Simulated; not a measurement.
# Mn8As8Zn4, PBE: a self-consistent calculation at fixed positions

Program: an electronic-structure code (development build), plane waves with its own PAW datasets. The cell is a slab in vacuum. It was generated, and needn't be a real material.

## Input

Lengths are in Å, energies in eV and positions fractional. Keys for the starting density, mixing and convergence are left out.

```yaml
crystal:
  lattice:
    - [4.169695, 0.0, 0.0]
    - [-2.074874, 3.588601, 0.0]
    - [0.0, 0.0, 34.397032]
  atoms:
    - { symbol: Mn, position: [0.369846, 0.634302, 0.167365] }
    - { symbol: Mn, position: [0.40152, 0.601704, 0.364524] }
    - { symbol: Mn, position: [0.445476, 0.581391, 0.557857] }
    - { symbol: Mn, position: [0.486041, 0.546319, 0.749082] }
    - { symbol: Mn, position: [0.660157, 0.333843, 0.027048] }
    - { symbol: Mn, position: [0.705437, 0.269176, 0.218058] }
    - { symbol: Mn, position: [0.765341, 0.267737, 0.412707] }
    - { symbol: Mn, position: [0.781974, 0.229036, 0.60716] }
    - { symbol: As, position: [0.330686, 0.645192, 0.054008] }
    - { symbol: As, position: [0.364917, 0.623765, 0.246192] }
    - { symbol: As, position: [0.402532, 0.587671, 0.440458] }
    - { symbol: As, position: [0.450752, 0.54979, 0.633808] }
    - { symbol: As, position: [0.684983, 0.295336, 0.14255] }
    - { symbol: As, position: [0.739042, 0.287083, 0.336494] }
    - { symbol: As, position: [0.762676, 0.24314, 0.530081] }
    - { symbol: As, position: [0.826557, 0.218416, 0.723258] }
    - { symbol: Zn, position: [0.029351, 0.978548, 0.094107] }
    - { symbol: Zn, position: [0.062026, 0.940464, 0.289648] }
    - { symbol: Zn, position: [0.094308, 0.919103, 0.48697] }
    - { symbol: Zn, position: [0.138503, 0.88699, 0.679393] }
kpoints:
  mp_grid: { grid: [5, 5, 1], shift: [0.0, 0.0, 0.0] }
magnetization:
  spin_polarized: false
scf:
  occupations: { method: fermi_dirac }
  lower_state_search: "off"
hamiltonian:
  pseudopotentials: { kind: paw }
  xc: pbe
basis:
  ecutwfc: 420
```

## Result

- Free energy: -83301.2668 eV per cell, -4165.0633 eV per atom (its zero depends on the PAW datasets)
- Energy extrapolated to zero smearing: -83300.5148 eV per cell
- Valence electrons: 288
- k-points at the start of the run: 13
- Spin: not polarised

Electrons near each atom are the smooth valence density's integral over a sphere (radii in Å: Mn 1.40, As 1.40, Zn 1.40). The spheres may overlap, only waves up to 11 Å⁻¹ are summed, and the values aren't ionic charges.

| Atom | Electrons |
|---|---|
| Mn 1 | 14.23 |
| Mn 2 | 14.23 |
| Mn 3 | 14.23 |
| Mn 4 | 14.06 |
| Mn 5 | 14.07 |
| Mn 6 | 14.22 |
| Mn 7 | 14.23 |
| Mn 8 | 14.23 |
| As 9 | 14.03 |
| As 10 | 14.04 |
| As 11 | 14.04 |
| As 12 | 14.05 |
| As 13 | 14.06 |
| As 14 | 14.02 |
| As 15 | 14.05 |
| As 16 | 14.01 |
| Zn 17 | 10.94 |
| Zn 18 | 10.93 |
| Zn 19 | 10.94 |
| Zn 20 | 10.92 |

Long-wave Fourier components of the smooth valence density, as its integral over the cell times exp(-iG·r), in electrons:

| h k l | d, Å | Re | Im |
|---|---|---|---|
| 0 0 1 | 34.397 | -58.3 | -49.2 |
| 0 0 2 | 17.198 | -8.93 | -58.9 |
| 0 0 3 | 11.466 | 16.8 | -29.2 |
| 0 0 4 | 8.599 | 6.39 | -2.84 |
| 0 0 5 | 6.879 | 6.69 | 2.43 |
| 0 0 6 | 5.733 | -16.9 | -30.0 |
| 0 0 7 | 4.914 | 4.85 | -25.8 |
| 0 0 8 | 4.300 | 11.8 | -9.71 |
| 0 0 9 | 3.822 | -9.45 | 0.15 |
| 1 0 0 | 3.610 | -45.9 | 20.6 |
| 1 -1 0 | 3.601 | -28.7 | 33.7 |
| 1 0 1 | 3.590 | 1.80 | 0.54 |
| 1 0 -1 | 3.590 | 7.19 | -17.6 |
| 0 1 0 | 3.589 | -49.9 | -22.4 |

This state isn't known to be the ground state.
